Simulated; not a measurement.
# Lu2Si2Au2, PBEsol: a self-consistent calculation at fixed positions

Program: an electronic-structure code (development build), plane waves with its own PAW datasets. The cell is strained, with displaced atoms. It was generated, and needn't be a real material.

## Input

Lengths are in Å, energies in eV and positions fractional. Keys for the starting density, mixing and convergence are left out.

```yaml
crystal:
  lattice:
    - [2.080843, 3.595562, -0.025618]
    - [-2.087965, 3.599674, -0.038338]
    - [0.021317, -0.061882, 7.023936]
  atoms:
    - { symbol: Lu, position: [0.972244, 0.998104, 0.002314] }
    - { symbol: Lu, position: [0.951781, 0.039718, 0.411602] }
    - { symbol: Si, position: [0.365058, 0.318134, 0.294979] }
    - { symbol: Si, position: [0.331014, 0.447658, 0.707374] }
    - { symbol: Au, position: [0.630615, 0.738143, 0.259621] }
    - { symbol: Au, position: [0.610414, 0.657107, 0.817632] }
kpoints:
  mp_grid: { grid: [5, 5, 3], shift: [0.0, 0.0, 0.5] }
magnetization:
  spin_polarized: false
scf:
  occupations: { method: fermi_dirac }
  lower_state_search: "off"
hamiltonian:
  pseudopotentials: { kind: paw }
  xc: pbesol
basis:
  ecutwfc: 420
```

## Result

- Free energy: -56477.5670 eV per cell, -9412.9278 eV per atom (its zero depends on the PAW datasets)
- Energy extrapolated to zero smearing: -56477.5258 eV per cell
- Valence electrons: 96
- k-points at the start of the run: 38
- Spin: not polarised

Electrons near each atom are the smooth valence density's integral over a sphere (radii in Å: Lu 1.40, Si 1.40, Au 1.40). The spheres may overlap, only waves up to 11 Å⁻¹ are summed, and the values aren't ionic charges.

| Atom | Electrons |
|---|---|
| Lu 1 | 23.16 |
| Lu 2 | 23.60 |
| Si 3 | 4.45 |
| Si 4 | 4.50 |
| Au 5 | 18.58 |
| Au 6 | 18.46 |

Long-wave Fourier components of the smooth valence density, as the integral over the cell of the density times exp(-iG·r), in electrons:

| h k l | d, Å | Re | Im |
|---|---|---|---|
| 0 0 1 | 7.023 | 7.75 | -13.9 |
| 0 1 0 | 3.610 | 26.7 | 18.1 |
| 1 0 0 | 3.604 | 15.3 | 24.7 |
| 1 1 0 | 3.597 | 26.6 | -15.5 |
| 0 0 2 | 3.511 | 2.48 | 27.9 |
| 0 1 -1 | 3.229 | 1.06 | 23.5 |
| 1 1 -1 | 3.225 | -0.21 | -0.99 |
| 1 0 -1 | 3.211 | -4.77 | 11.1 |
| 1 0 1 | 3.202 | 5.00 | -7.48 |
| 0 1 1 | 3.192 | 0.62 | -7.51 |
| 1 1 1 | 3.179 | 5.14 | -4.47 |
| 1 1 -2 | 2.535 | 21.7 | 4.20 |
| 0 1 -2 | 2.535 | 30.5 | -24.8 |
| 1 0 -2 | 2.520 | 43.1 | -11.8 |

This state isn't known to be the ground state.
